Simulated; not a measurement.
# Br6Cs2Pt, LDA with spin-orbit coupling: a self-consistent calculation at fixed positions

Program: an electronic-structure code (development build), plane waves with its own PAW datasets. The cell is a known structure type with other elements put in, at an estimated volume. It was generated, and needn't be a real material.

## Input

Lengths are in Å, energies in eV and positions fractional. Keys for the starting density, mixing and convergence are left out.

```yaml
crystal:
  lattice:
    - [0.0, 5.235548, 5.235548]
    - [5.235548, 0.0, 5.235548]
    - [5.235548, 5.235548, 0.0]
  atoms:
    - { symbol: Br, position: [0.7647, 0.2353, 0.2353] }
    - { symbol: Br, position: [0.2353, 0.7647, 0.2353] }
    - { symbol: Br, position: [0.2353, 0.7647, 0.7647] }
    - { symbol: Br, position: [0.7647, 0.2353, 0.7647] }
    - { symbol: Br, position: [0.2353, 0.2353, 0.7647] }
    - { symbol: Br, position: [0.7647, 0.7647, 0.2353] }
    - { symbol: Cs, position: [0.25, 0.25, 0.25] }
    - { symbol: Cs, position: [0.75, 0.75, 0.75] }
    - { symbol: Pt, position: [0.0, 0.0, 0.0] }
kpoints:
  mp_grid: { grid: [3, 3, 3], shift: [0.0, 0.0, 0.0] }
magnetization:
  noncollinear: true
  spin_orbit: true
scf:
  occupations: { method: fermi_dirac }
hamiltonian:
  pseudopotentials: { kind: paw_fr }
  xc: lda
basis:
  ecutwfc: 420
```

## Result

- Free energy: -39471.0693 eV per cell, -4385.6744 eV per atom (its zero depends on the PAW datasets)
- Energy extrapolated to zero smearing: -39471.0685 eV per cell
- Valence electrons: 78
- k-points at the start of the run: 4
- Spin: spinor wavefunctions, with every site's spin moment under 0.01 μB

Electrons near each atom are the smooth valence density's integral over a sphere (radii in Å: Br 1.40, Cs 1.40, Pt 1.40). The spheres may overlap, only waves up to 11 Å⁻¹ are summed, and the values aren't ionic charges.

| Atom | Electrons |
|---|---|
| Br 1 | 6.08 |
| Br 2 | 6.08 |
| Br 3 | 6.08 |
| Br 4 | 6.08 |
| Br 5 | 6.08 |
| Br 6 | 6.08 |
| Cs 7 | 6.67 |
| Cs 8 | 6.67 |
| Pt 9 | 17.09 |

Long-wave Fourier components of the smooth valence density, as its integral over the cell times exp(-iG·r), in electrons:

| h k l | d, Å | Re | Im |
|---|---|---|---|
| 0 1 0 | 6.045 | 18.7 | 0.00 |
| 1 0 0 | 6.045 | 18.7 | 0.00 |
| 0 0 1 | 6.045 | 18.7 | 0.00 |
| 1 1 1 | 6.045 | 18.7 | 0.00 |
| 0 1 1 | 5.236 | 13.4 | 0.00 |
| 1 0 1 | 5.236 | 13.4 | 0.00 |
| 1 1 0 | 5.236 | 13.4 | 0.00 |
| 1 1 2 | 3.702 | 13.3 | 0.00 |
| 1 -1 0 | 3.702 | 13.3 | 0.00 |
| 0 1 -1 | 3.702 | 13.3 | 0.00 |
| 1 0 -1 | 3.702 | 13.3 | 0.00 |
| 1 2 1 | 3.702 | 13.3 | 0.00 |
| 2 1 1 | 3.702 | 13.3 | 0.00 |
| 0 2 1 | 3.157 | 10.7 | 0.00 |

This state isn't known to be the ground state.
